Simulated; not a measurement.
# P8Pa6, PBE: a self-consistent calculation at fixed positions

Program: an electronic-structure code (development build), plane waves with its own PAW datasets. The cell is strained, with displaced atoms. It was generated, and needn't be a real material.

## Input

Lengths are in Å, energies in eV and positions fractional. Keys for the starting density, mixing and convergence are left out.

```yaml
crystal:
  lattice:
    - [-4.060823, 4.05645, 4.095343]
    - [4.129824, -4.076409, 4.184302]
    - [4.212476, 4.228061, -4.115301]
  atoms:
    - { symbol: P, position: [0.191884, 0.224109, 0.191628] }
    - { symbol: P, position: [0.734229, 0.451171, 0.96752] }
    - { symbol: P, position: [0.519019, 0.992149, 0.327652] }
    - { symbol: P, position: [0.995114, 0.818677, 0.517885] }
    - { symbol: P, position: [0.299508, 0.516039, 0.97709] }
    - { symbol: P, position: [0.711176, 0.72306, 0.685886] }
    - { symbol: P, position: [0.010241, 0.359358, 0.481116] }
    - { symbol: P, position: [0.507609, 0.948651, 0.822012] }
    - { symbol: Pa, position: [0.274181, 0.651509, 0.402895] }
    - { symbol: Pa, position: [0.341762, 0.224598, 0.631977] }
    - { symbol: Pa, position: [0.73457, 0.835921, 0.079359] }
    - { symbol: Pa, position: [0.132739, 0.754779, 0.898167] }
    - { symbol: Pa, position: [0.665401, 0.344762, 0.264262] }
    - { symbol: Pa, position: [0.866975, 0.130986, 0.721889] }
kpoints:
  mp_grid: { grid: [3, 3, 3], shift: [0.0, 0.5, 0.5] }
magnetization:
  spin_polarized: false
scf:
  occupations: { method: fermi_dirac }
  lower_state_search: "off"
hamiltonian:
  pseudopotentials: { kind: paw }
  xc: pbe
basis:
  ecutwfc: 420
```

## Result

- Free energy: -87944.6765 eV per cell, -6281.7626 eV per atom (its zero depends on the PAW datasets)
- Energy extrapolated to zero smearing: -87944.3656 eV per cell
- Valence electrons: 118
- k-points at the start of the run: 14
- Spin: not polarised

Electrons near each atom are the smooth valence density's integral over a sphere (radii in Å: P 1.39, Pa 1.40). The spheres may overlap, only waves up to 11 Å⁻¹ are summed, and the values aren't ionic charges.

| Atom | Electrons |
|---|---|
| P 1 | 4.58 |
| P 2 | 4.98 |
| P 3 | 4.89 |
| P 4 | 4.78 |
| P 5 | 4.89 |
| P 6 | 4.90 |
| P 7 | 5.08 |
| P 8 | 4.97 |
| Pa 9 | 9.87 |
| Pa 10 | 9.80 |
| Pa 11 | 9.88 |
| Pa 12 | 9.85 |
| Pa 13 | 9.94 |
| Pa 14 | 9.81 |

Long-wave Fourier components of the smooth valence density, as the integral over the cell of the density times exp(-iG·r), in electrons:

| h k l | d, Å | Re | Im |
|---|---|---|---|
| 0 0 1 | 5.985 | -1.12 | 4.05 |
| 0 1 0 | 5.924 | 1.48 | 2.40 |
| 0 1 -1 | 5.870 | 1.02 | 1.43 |
| 1 0 0 | 5.839 | -0.72 | 1.16 |
| 1 0 -1 | 5.826 | -3.62 | 1.33 |
| 1 -1 0 | 5.771 | -4.30 | 3.01 |
| 1 -1 -1 | 4.169 | 4.17 | -5.35 |
| 1 -1 1 | 4.140 | 1.01 | 2.89 |
| 1 1 -1 | 4.139 | 1.38 | 2.35 |
| 0 1 1 | 3.455 | 0.57 | 15.4 |
| 1 0 1 | 3.429 | 2.19 | 12.8 |
| 0 1 -2 | 3.422 | 4.11 | 21.7 |
| 1 0 -2 | 3.421 | -3.48 | -9.23 |
| 1 1 0 | 3.418 | 3.03 | 8.59 |

This state isn't known to be the ground state.
